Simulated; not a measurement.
# Ge2Hg2Na4O8, PBE: a self-consistent calculation at fixed positions

Program: an electronic-structure code (development build), plane waves with its own PAW datasets. The cell is a known structure type with other elements put in, then strained and with its atoms displaced. It was generated, and needn't be a real material.

## Input

Lengths are in Å, energies in eV and positions fractional. Keys for the starting density, mixing and convergence are left out.

```yaml
crystal:
  lattice:
    - [7.482263, 0.040191, 0.075439]
    - [0.031361, 5.813619, 0.0383]
    - [0.062609, 0.036592, 5.635948]
  atoms:
    - { symbol: Ge, position: [0.236601, 0.68912, 0.978892] }
    - { symbol: Ge, position: [0.726244, 0.308116, 0.504203] }
    - { symbol: Hg, position: [0.00441, 0.162074, 0.013615] }
    - { symbol: Hg, position: [0.515265, 0.843999, 0.45451] }
    - { symbol: Na, position: [0.262382, 0.279373, 0.46504] }
    - { symbol: Na, position: [0.741259, 0.721731, 0.987045] }
    - { symbol: Na, position: [0.024977, 0.861556, 0.475075] }
    - { symbol: Na, position: [0.50034, 0.176352, 0.978365] }
    - { symbol: O, position: [0.249096, 0.417232, 0.938687] }
    - { symbol: O, position: [0.722024, 0.608548, 0.394178] }
    - { symbol: O, position: [0.260817, 0.753415, 0.337487] }
    - { symbol: O, position: [0.764001, 0.310975, 0.845386] }
    - { symbol: O, position: [0.057802, 0.884147, 0.850845] }
    - { symbol: O, position: [0.574315, 0.178784, 0.383702] }
    - { symbol: O, position: [0.442907, 0.745999, 0.869079] }
    - { symbol: O, position: [0.970583, 0.23161, 0.391016] }
kpoints:
  mp_grid: { grid: [3, 3, 3], shift: [0.5, 0.5, 0.0] }
magnetization:
  spin_polarized: false
scf:
  occupations: { method: fermi_dirac }
  lower_state_search: "off"
hamiltonian:
  pseudopotentials: { kind: paw }
  xc: pbe
basis:
  ecutwfc: 420
```

## Result

- Free energy: -46698.9156 eV per cell, -2918.6822 eV per atom (its zero depends on the PAW datasets)
- Energy extrapolated to zero smearing: -46698.9153 eV per cell
- Valence electrons: 152
- k-points at the start of the run: 14
- Spin: not polarised

Electrons near each atom are the smooth valence density's integral over a sphere (radii in Å: Ge 1.40, Hg 1.40, Na 1.40, O 0.95). The spheres may overlap, only waves up to 11 Å⁻¹ are summed, and the values aren't ionic charges.

| Atom | Electrons |
|---|---|
| Ge 1 | 14.97 |
| Ge 2 | 14.79 |
| Hg 3 | 18.88 |
| Hg 4 | 18.83 |
| Na 5 | 8.26 |
| Na 6 | 8.29 |
| Na 7 | 8.68 |
| Na 8 | 8.38 |
| O 9 | 5.83 |
| O 10 | 5.67 |
| O 11 | 5.62 |
| O 12 | 5.60 |
| O 13 | 5.74 |
| O 14 | 5.97 |
| O 15 | 5.74 |
| O 16 | 5.61 |

Long-wave Fourier components of the smooth valence density, as its integral over the cell times exp(-iG·r), in electrons:

| h k l | d, Å | Re | Im |
|---|---|---|---|
| 1 0 0 | 7.481 | -2.27 | -0.69 |
| 0 1 0 | 5.813 | 11.4 | -1.51 |
| 0 0 1 | 5.635 | 0.38 | -5.81 |
| 1 1 0 | 4.614 | 20.6 | -17.6 |
| 1 -1 0 | 4.567 | -11.7 | 14.1 |
| 1 0 1 | 4.547 | 19.5 | -14.0 |
| 1 0 -1 | 4.456 | 18.2 | -18.9 |
| 0 1 1 | 4.072 | -4.49 | -3.55 |
| 0 1 -1 | 4.020 | -3.28 | 3.66 |
| 2 0 0 | 3.740 | 3.64 | -12.9 |
| 1 1 1 | 3.611 | 3.61 | 14.9 |
| 1 -1 1 | 3.553 | 12.7 | 10.8 |
| 1 -1 -1 | 3.543 | 6.04 | 10.6 |
| 1 1 -1 | 3.530 | 13.1 | 0.53 |

This state isn't known to be the ground state.
